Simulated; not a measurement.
# Nd2Pd2P2, PBE +U: a self-consistent calculation at fixed positions

Program: an electronic-structure code (development build), plane waves with its own PAW datasets. The cell matches entry 8103183 of the Crystallography Open Database, at 0.975 times its volume per atom.

## Input

Lengths are in Å, energies in eV and positions fractional. Keys for the starting density, mixing and convergence are left out.

```yaml
crystal:
  lattice:
    - [4.1706026, 0.0, 0.0]
    - [-2.0853013, 3.61184498, 0.0]
    - [0.0, 0.0, 7.5885929]
  atoms:
    - { symbol: Nd, position: [0.0, 0.0, 0.5], spin: 3.0 }
    - { symbol: Nd, position: [0.0, 0.0, 0.0], spin: 3.0 }
    - { symbol: Pd, position: [0.6667, 0.3333, 0.75], spin: 1.0 }
    - { symbol: Pd, position: [0.3334, 0.6667, 0.25], spin: 1.0 }
    - { symbol: P, position: [0.3333, 0.6667, 0.75], spin: 0.0 }
    - { symbol: P, position: [0.6666, 0.3333, 0.25], spin: 0.0 }
kpoints:
  mp_grid: { grid: [5, 5, 3], shift: [0.0, 0.0, 0.0] }
magnetization:
  spin_polarized: true
scf:
  occupations: { method: fermi_dirac }
hamiltonian:
  pseudopotentials: { kind: paw }
  xc: pbe
  hubbard:
    projectors: atomic
    sites:
      - { species: Nd, l: f, u_eff: 6.43 }
      - { species: Pd, l: d, u_eff: 3.51 }
basis:
  ecutwfc: 420
```

## Result

- Free energy: -30123.5662 eV per cell, -5020.5944 eV per atom (its zero depends on the PAW datasets)
- Energy extrapolated to zero smearing: -30123.5418 eV per cell
- Valence electrons: 74
- k-points at the start of the run: 18
- Spin: collinear
- Total spin moment of the cell: about 6.1 μB

Electrons near each atom are the smooth valence density's integral over a sphere (radii in Å: Nd 1.40, Pd 1.40, P 1.39). The spheres may overlap, only waves up to 11 Å⁻¹ are summed, and the values aren't ionic charges. The spin moments are the program's own, from other spheres that don't overlap.

| Atom | Electrons | Spin moment, μB |
|---|---|---|
| Nd 1 | 11.48 | 3.02 |
| Nd 2 | 11.48 | 3.02 |
| Pd 3 | 17.68 | -0.02 |
| Pd 4 | 17.68 | -0.02 |
| P 5 | 4.85 | -0.03 |
| P 6 | 4.85 | -0.03 |

Long-wave Fourier components of the smooth valence density, as its integral over the cell times exp(-iG·r), in electrons:

| h k l | d, Å | Re | Im |
|---|---|---|---|
| 0 0 2 | 3.794 | -15.9 | 0.00 |
| 1 0 0 | 3.612 | 0.09 | 0.00 |
| 1 -1 0 | 3.612 | 0.09 | 0.00 |
| 0 1 0 | 3.612 | 0.10 | 0.00 |
| 1 0 1 | 3.261 | -17.8 | 0.01 |
| 1 0 -1 | 3.261 | 17.8 | -0.01 |
| 1 -1 1 | 3.261 | 17.8 | -0.01 |
| 1 -1 -1 | 3.261 | -17.8 | 0.01 |
| 0 1 1 | 3.261 | 17.8 | 0.00 |
| 0 1 -1 | 3.261 | -17.8 | 0.00 |
| 1 0 2 | 2.616 | 22.3 | 0.00 |
| 1 0 -2 | 2.616 | 22.3 | 0.00 |
| 1 -1 2 | 2.616 | 22.3 | 0.00 |
| 1 -1 -2 | 2.616 | 22.3 | 0.00 |

This state isn't known to be the ground state. An open f shell has many self-consistent states, and a run often ends in a higher one.
